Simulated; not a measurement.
# Br2Ba2H2, PBE0: a self-consistent calculation at fixed positions

Program: an electronic-structure code (development build), plane waves with its own PAW datasets. The cell matches entry 1534959 of the Crystallography Open Database, at 0.987 times its volume per atom.

## Input

Lengths are in Å, energies in eV and positions fractional. Keys for the starting density, mixing and convergence are left out.

```yaml
crystal:
  lattice:
    - [4.512652, 0.0, 0.0]
    - [0.0, 4.512652, 0.0]
    - [0.0, 0.0, 7.358451]
  atoms:
    - { symbol: Br, position: [0.25, 0.25, 0.6556] }
    - { symbol: Br, position: [0.75, 0.75, 0.3444] }
    - { symbol: Ba, position: [0.25, 0.25, 0.196] }
    - { symbol: Ba, position: [0.75, 0.75, 0.804] }
    - { symbol: H, position: [0.75, 0.25, 0.0] }
    - { symbol: H, position: [0.25, 0.75, 0.0] }
kpoints:
  mp_grid: { grid: [2, 2, 1], shift: [0, 0, 0] }
magnetization:
  spin_polarized: false
scf:
  occupations: { method: fermi_dirac, width: 0.0894 }
hamiltonian:
  pseudopotentials: { kind: paw }
  xc: pbe0
basis:
  ecutwfc: 420
```

## Result

The hybrid ran on the mesh above. Its free energy and density were then corrected to a 4×4×3 mesh, by adding the change that a PBE run showed between the two meshes.

- Free energy: -17517.6964 eV per cell, -2919.6161 eV per atom (its zero depends on the PAW datasets)
- Valence electrons: 36
- k-points at the start of the run: 3
- Spin: not polarised

Electrons near each atom are the smooth valence density's integral over a sphere (radii in Å: Br 1.40, Ba 1.40, H 0.66). The spheres may overlap, only waves up to 11 Å⁻¹ are summed, and the values aren't ionic charges.

| Atom | Electrons |
|---|---|
| Br 1 | 6.14 |
| Br 2 | 6.14 |
| Ba 3 | 7.33 |
| Ba 4 | 7.33 |
| H 5 | 0.65 |
| H 6 | 0.65 |

Long-wave Fourier components of the smooth valence density, as its integral over the cell times exp(-iG·r), in electrons:

| h k l | d, Å | Re | Im |
|---|---|---|---|
| 0 0 1 | 7.359 | 0.60 | 0.00 |
| 0 1 1 | 3.847 | -2.41 | 0.00 |
| 0 1 -1 | 3.847 | 2.41 | 0.00 |
| 1 0 1 | 3.847 | -2.41 | 0.00 |
| 1 0 -1 | 3.847 | 2.41 | 0.00 |
| 0 0 2 | 3.679 | -8.34 | 0.00 |
| 1 1 0 | 3.191 | -12.3 | 0.00 |
| 1 -1 0 | 3.191 | 12.3 | 0.00 |
| 1 1 1 | 2.928 | 2.58 | 0.00 |
| 1 1 -1 | 2.928 | 2.58 | 0.00 |
| 1 -1 1 | 2.928 | -2.58 | 0.00 |
| 1 -1 -1 | 2.928 | -2.58 | 0.00 |
| 0 1 2 | 2.852 | -8.73 | 0.00 |
| 0 1 -2 | 2.852 | 8.73 | 0.00 |

This state isn't known to be the ground state.
